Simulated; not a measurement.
# NaAgZr2F11, a composed functional: a self-consistent calculation at fixed positions

Program: an electronic-structure code (development build), plane waves with its own PAW datasets. The cell is a known structure type with other elements put in, at an estimated volume. It was generated, and needn't be a real material.

## Input

Lengths are in Å, energies in eV and positions fractional. Keys for the starting density, mixing and convergence are left out.

```yaml
crystal:
  lattice:
    - [4.590621, 3.405452, 0.0]
    - [4.590621, -3.405452, 0.0]
    - [3.465423, 0.0, -7.048874]
  atoms:
    - { symbol: Na, position: [0.0, 0.0, 0.0] }
    - { symbol: Ag, position: [0.0, 0.0, 0.5] }
    - { symbol: Zr, position: [0.50534, 0.50534, 0.76385] }
    - { symbol: Zr, position: [0.49466, 0.49466, 0.23615] }
    - { symbol: F, position: [0.5, 0.5, 0.5] }
    - { symbol: F, position: [0.3293, 0.6707, 0.0] }
    - { symbol: F, position: [0.6707, 0.3293, 0.0] }
    - { symbol: F, position: [0.2472, 0.2472, 0.3502] }
    - { symbol: F, position: [0.7528, 0.7528, 0.6498] }
    - { symbol: F, position: [0.267, 0.267, 0.8911] }
    - { symbol: F, position: [0.733, 0.733, 0.1089] }
    - { symbol: F, position: [0.222, 0.8098, 0.6862] }
    - { symbol: F, position: [0.1902, 0.778, 0.3138] }
    - { symbol: F, position: [0.778, 0.1902, 0.3138] }
    - { symbol: F, position: [0.8098, 0.222, 0.6862] }
kpoints:
  mp_grid: { grid: [4, 4, 3], shift: [0.0, 0.0, 0.0] }
magnetization:
  spin_polarized: false
scf:
  occupations: { method: gaussian, width: 0.1867 }
  lower_state_search: "off"
hamiltonian:
  pseudopotentials: { kind: paw }
  xc: { exchange: r2scan, correlation: pbesol }
basis:
  ecutwfc: 500
```

## Result

- Free energy: -26448.9881 eV per cell, -1763.2659 eV per atom (its zero depends on the PAW datasets)
- Energy extrapolated to zero smearing: -26448.9200 eV per cell
- Valence electrons: 129
- k-points at the start of the run: 17
- Spin: not polarised

Electrons near each atom are the smooth valence density's integral over a sphere (radii in Å: Na 1.40, Ag 1.40, Zr 1.40, F 0.96). The spheres may overlap, only waves up to 11 Å⁻¹ are summed, and the values aren't ionic charges.

| Atom | Electrons |
|---|---|
| Na 1 | 8.36 |
| Ag 2 | 18.25 |
| Zr 3 | 10.19 |
| Zr 4 | 10.19 |
| F 5 | 6.81 |
| F 6 | 6.80 |
| F 7 | 6.80 |
| F 8 | 6.79 |
| F 9 | 6.79 |
| F 10 | 6.78 |
| F 11 | 6.78 |
| F 12 | 6.78 |
| F 13 | 6.78 |
| F 14 | 6.78 |
| F 15 | 6.78 |

Long-wave Fourier components of the smooth valence density, as its integral over the cell times exp(-iG·r), in electrons:

| h k l | d, Å | Re | Im |
|---|---|---|---|
| 0 0 1 | 7.049 | -8.54 | 0.00 |
| 0 1 0 | 5.250 | -0.37 | 0.00 |
| 1 0 0 | 5.250 | -0.37 | 0.00 |
| 0 1 1 | 4.925 | -15.5 | 0.00 |
| 1 0 1 | 4.925 | -15.5 | 0.00 |
| 1 1 1 | 4.533 | -8.38 | 0.00 |
| 1 1 0 | 4.120 | 55.7 | 0.00 |
| 0 1 -1 | 3.737 | -9.68 | 0.00 |
| 1 0 -1 | 3.737 | -9.68 | 0.00 |
| 1 1 2 | 3.566 | 5.25 | 0.00 |
| 0 0 2 | 3.524 | 7.71 | 0.00 |
| 1 -1 0 | 3.405 | 36.4 | 0.00 |
| 0 1 2 | 3.402 | 39.2 | 0.00 |
| 1 0 2 | 3.402 | 39.2 | 0.00 |

This state isn't known to be the ground state.
